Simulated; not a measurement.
# Ba2H2Br2, PBEsol: a self-consistent calculation at fixed positions

Program: an electronic-structure code (development build), plane waves with its own PAW datasets. The cell is a known structure type with other elements put in, at an estimated volume. It was generated, and needn't be a real material.

## Input

Lengths are in Å, energies in eV and positions fractional. Keys for the starting density, mixing and convergence are left out.

```yaml
crystal:
  lattice:
    - [4.379177, 0.0, 0.0]
    - [0.0, 4.379177, 0.0]
    - [0.0, 0.0, 7.504514]
  atoms:
    - { symbol: Ba, position: [0.0, 0.5, 0.155] }
    - { symbol: Ba, position: [0.5, 0.0, 0.845] }
    - { symbol: H, position: [0.0, 0.0, 0.0] }
    - { symbol: H, position: [0.5, 0.5, 0.0] }
    - { symbol: Br, position: [0.0, 0.5, 0.68] }
    - { symbol: Br, position: [0.5, 0.0, 0.32] }
kpoints:
  mp_grid: { grid: [4, 4, 3], shift: [0.0, 0.0, 0.0] }
magnetization:
  spin_polarized: false
scf:
  occupations: { method: fermi_dirac }
  lower_state_search: "off"
hamiltonian:
  pseudopotentials: { kind: paw }
  xc: pbesol
basis:
  ecutwfc: 420
```

## Result

- Free energy: -17237.8663 eV per cell, -2872.9777 eV per atom (its zero depends on the PAW datasets)
- Energy extrapolated to zero smearing: -17237.8663 eV per cell
- Valence electrons: 36
- k-points at the start of the run: 12
- Spin: not polarised

Electrons near each atom are the smooth valence density's integral over a sphere (radii in Å: Ba 1.40, H 0.66, Br 1.40). The spheres may overlap, only waves up to 11 Å⁻¹ are summed, and the values aren't ionic charges.

| Atom | Electrons |
|---|---|
| Ba 1 | 7.40 |
| Ba 2 | 7.40 |
| H 3 | 0.67 |
| H 4 | 0.67 |
| Br 5 | 6.09 |
| Br 6 | 6.09 |

Long-wave Fourier components of the smooth valence density, as its integral over the cell times exp(-iG·r), in electrons:

| h k l | d, Å | Re | Im |
|---|---|---|---|
| 0 0 1 | 7.505 | 5.95 | 0.00 |
| 0 1 1 | 3.782 | 0.00 | 0.67 |
| 0 1 -1 | 3.782 | 0.00 | -0.67 |
| 1 0 1 | 3.782 | 0.00 | -0.67 |
| 1 0 -1 | 3.782 | 0.00 | 0.67 |
| 0 0 2 | 3.752 | -6.84 | 0.00 |
| 1 1 0 | 3.096 | -11.6 | 0.00 |
| 1 -1 0 | 3.096 | -11.6 | 0.00 |
| 1 1 1 | 2.862 | 0.25 | 0.00 |
| 1 1 -1 | 2.862 | 0.25 | 0.00 |
| 1 -1 1 | 2.862 | 0.25 | 0.00 |
| 1 -1 -1 | 2.862 | 0.25 | 0.00 |
| 0 1 2 | 2.849 | 0.00 | 9.79 |
| 0 1 -2 | 2.849 | 0.00 | -9.79 |

This state isn't known to be the ground state.
